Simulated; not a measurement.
# Eu2Zn10, PBE: a self-consistent calculation at fixed positions

Program: an electronic-structure code (development build), plane waves with its own PAW datasets. The cell is disordered. It was generated, and needn't be a real material.

## Input

Lengths are in Å, energies in eV and positions fractional. Keys for the starting density, mixing and convergence are left out.

```yaml
crystal:
  lattice:
    - [5.079108, -0.804005, 0.442567]
    - [1.061955, 6.769967, 1.388321]
    - [-0.184976, -0.775351, 6.998103]
  atoms:
    - { symbol: Eu, position: [0.809641, 0.728087, 0.25417] }
    - { symbol: Eu, position: [0.761497, 0.379475, 0.693175] }
    - { symbol: Zn, position: [0.92805, 0.074535, 0.443719] }
    - { symbol: Zn, position: [0.560714, 0.793234, 0.654497] }
    - { symbol: Zn, position: [0.160636, 0.034472, 0.862112] }
    - { symbol: Zn, position: [0.265964, 0.576912, 0.008579] }
    - { symbol: Zn, position: [0.261795, 0.410684, 0.701397] }
    - { symbol: Zn, position: [0.18112, 0.383919, 0.335891] }
    - { symbol: Zn, position: [0.06469, 0.751309, 0.670116] }
    - { symbol: Zn, position: [0.64555, 0.002545, 0.925652] }
    - { symbol: Zn, position: [0.662073, 0.32994, 0.186272] }
    - { symbol: Zn, position: [0.383208, 0.036912, 0.282983] }
kpoints:
  mp_grid: { grid: [4, 3, 3], shift: [0.5, 0.0, 0.0] }
magnetization:
  spin_polarized: false
scf:
  occupations: { method: fermi_dirac }
  lower_state_search: "off"
hamiltonian:
  pseudopotentials: { kind: paw }
  xc: pbe
basis:
  ecutwfc: 420
```

## Result

- Free energy: -50708.7743 eV per cell, -4225.7312 eV per atom (its zero depends on the PAW datasets)
- Energy extrapolated to zero smearing: -50707.8616 eV per cell
- Valence electrons: 154
- k-points at the start of the run: 18
- Spin: not polarised

Electrons near each atom are the smooth valence density's integral over a sphere (radii in Å: Eu 1.40, Zn 1.40). The spheres may overlap, only waves up to 11 Å⁻¹ are summed, and the values aren't ionic charges.

| Atom | Electrons |
|---|---|
| Eu 1 | 14.76 |
| Eu 2 | 14.90 |
| Zn 3 | 11.22 |
| Zn 4 | 11.22 |
| Zn 5 | 11.11 |
| Zn 6 | 11.11 |
| Zn 7 | 11.45 |
| Zn 8 | 11.27 |
| Zn 9 | 11.29 |
| Zn 10 | 11.22 |
| Zn 11 | 11.12 |
| Zn 12 | 11.17 |

Long-wave Fourier components of the smooth valence density, as its integral over the cell times exp(-iG·r), in electrons:

| h k l | d, Å | Re | Im |
|---|---|---|---|
| 0 0 1 | 6.997 | -6.46 | 6.95 |
| 0 1 0 | 6.965 | -0.06 | -1.69 |
| 0 1 1 | 5.163 | -3.99 | -0.30 |
| 1 0 0 | 5.146 | 3.78 | 1.39 |
| 0 1 -1 | 4.737 | 8.88 | 4.04 |
| 1 0 1 | 4.303 | -6.27 | -2.25 |
| 1 1 0 | 4.157 | -5.96 | 9.58 |
| 1 -1 0 | 4.121 | 0.17 | 4.81 |
| 1 0 -1 | 4.004 | -20.0 | -7.37 |
| 1 1 1 | 3.764 | 8.35 | 24.2 |
| 1 -1 1 | 3.566 | -17.6 | -9.43 |
| 1 -1 -1 | 3.536 | -1.52 | 3.76 |
| 0 0 2 | 3.498 | -33.7 | -1.60 |
| 0 2 0 | 3.483 | 9.47 | 14.6 |

This state isn't known to be the ground state.
